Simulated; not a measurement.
# GdPbAu, PBE: a self-consistent calculation at fixed positions

Program: an electronic-structure code (development build), plane waves with its own PAW datasets. The cell matches entry 1510160 of the Crystallography Open Database, at 1.003 times its volume per atom.

## Input

Lengths are in Å, energies in eV and positions fractional. Keys for the starting density, mixing and convergence are left out.

```yaml
crystal:
  lattice:
    - [0.0, 3.390931, 3.390931]
    - [3.390931, 0.0, 3.390931]
    - [3.390931, 3.390931, 0.0]
  atoms:
    - { symbol: Gd, position: [0.5, 0.5, 0.5] }
    - { symbol: Pb, position: [0.0, 0.0, 0.0] }
    - { symbol: Au, position: [0.25, 0.25, 0.25] }
kpoints:
  mp_grid: { grid: [5, 5, 5], shift: [0.0, 0.0, 0.0] }
magnetization:
  spin_polarized: false
scf:
  occupations: { method: fermi_dirac }
  lower_state_search: "off"
hamiltonian:
  pseudopotentials: { kind: paw }
  xc: pbe
basis:
  ecutwfc: 420
```

## Result

- Free energy: -34382.7861 eV per cell, -11460.9287 eV per atom (its zero depends on the PAW datasets)
- Energy extrapolated to zero smearing: -34382.3551 eV per cell
- Valence electrons: 51
- k-points at the start of the run: 10
- Spin: not polarised

Electrons near each atom are the smooth valence density's integral over a sphere (radii in Å: Gd 1.40, Pb 1.40, Au 1.40). The spheres may overlap, only waves up to 11 Å⁻¹ are summed, and the values aren't ionic charges.

| Atom | Electrons |
|---|---|
| Gd 1 | 15.87 |
| Pb 2 | 12.14 |
| Au 3 | 18.00 |

Long-wave Fourier components of the smooth valence density, as the integral over the cell of the density times exp(-iG·r), in electrons:

| h k l | d, Å | Re | Im |
|---|---|---|---|
| 0 0 1 | 3.916 | -3.25 | -14.2 |
| 0 1 0 | 3.916 | -3.25 | -14.2 |
| 1 0 0 | 3.916 | -3.25 | -14.2 |
| 1 1 1 | 3.916 | -3.25 | 14.2 |
| 0 1 1 | 3.391 | 7.09 | 0.00 |
| 1 0 1 | 3.391 | 7.09 | 0.00 |
| 1 1 0 | 3.391 | 7.09 | 0.00 |
| 0 1 -1 | 2.398 | 23.3 | 0.00 |
| 1 0 -1 | 2.398 | 23.3 | 0.00 |
| 1 1 2 | 2.398 | 23.3 | 0.00 |
| 1 2 1 | 2.398 | 23.3 | 0.00 |
| 1 -1 0 | 2.398 | 23.3 | 0.00 |
| 2 1 1 | 2.398 | 23.3 | 0.00 |
| 0 1 2 | 2.045 | -2.47 | 7.19 |

This state isn't known to be the ground state. Spin polarisation was switched off, and a magnetic state may lie much lower.
